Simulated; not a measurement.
# Al2As2, PBE0: a self-consistent calculation at fixed positions

Program: an electronic-structure code (development build), plane waves with its own PAW datasets. The cell is strained, with displaced atoms. It was generated, and needn't be a real material.

## Input

Lengths are in Å, energies in eV and positions fractional. Keys for the starting density, mixing and convergence are left out.

```yaml
crystal:
  lattice:
    - [-2.833652, 5.559699, 2.720691]
    - [2.678115, -0.048663, 2.662481]
    - [2.744671, 2.792969, -0.115219]
  atoms:
    - { symbol: Al, position: [0.998839, 0.002447, 0.987111] }
    - { symbol: Al, position: [0.483233, 0.466778, 0.056488] }
    - { symbol: As, position: [0.108539, 0.372968, 0.276182] }
    - { symbol: As, position: [0.637777, 0.84305, 0.258385] }
kpoints:
  mp_grid: { grid: [2, 3, 3], shift: [0, 0, 0] }
magnetization:
  spin_polarized: false
scf:
  occupations: { method: fermi_dirac }
hamiltonian:
  pseudopotentials: { kind: paw }
  xc: pbe0
basis:
  ecutwfc: 420
```

## Result

The hybrid ran on the mesh above. Its free energy and density were then corrected to a 3×6×6 mesh, by adding the change that a PBE run showed between the two meshes.

- Free energy: -10792.3916 eV per cell, -2698.0979 eV per atom (its zero depends on the PAW datasets)
- Valence electrons: 36
- k-points at the start of the run: 10
- Spin: not polarised

Electrons near each atom are the smooth valence density's integral over a sphere (radii in Å: Al 1.40, As 1.40). The spheres may overlap, only waves up to 11 Å⁻¹ are summed, and the values aren't ionic charges.

| Atom | Electrons |
|---|---|
| Al 1 | 2.49 |
| Al 2 | 2.28 |
| As 3 | 14.51 |
| As 4 | 14.45 |

Long-wave Fourier components of the smooth valence density, as its integral over the cell times exp(-iG·r), in electrons:

| h k l | d, Å | Re | Im |
|---|---|---|---|
| 1 0 0 | 6.429 | 1.72 | 1.63 |
| 1 0 1 | 3.402 | 0.50 | -0.36 |
| 0 1 0 | 3.284 | -1.54 | 1.13 |
| 0 0 1 | 3.273 | -1.01 | -21.5 |
| 0 1 1 | 3.257 | 2.29 | 2.38 |
| 2 0 0 | 3.214 | 1.75 | -20.8 |
| 1 -1 0 | 3.167 | 3.16 | 20.5 |
| 1 1 1 | 3.094 | 0.88 | 20.7 |
| 2 0 1 | 2.797 | -18.4 | 1.56 |
| 1 -1 -1 | 2.747 | -17.8 | -0.16 |
| 1 1 0 | 2.731 | -18.2 | -2.15 |
| 1 0 -1 | 2.593 | -2.04 | 1.58 |
| 2 -1 0 | 2.539 | -3.09 | 3.78 |
| 2 1 1 | 2.476 | -0.34 | 0.46 |

This state isn't known to be the ground state.
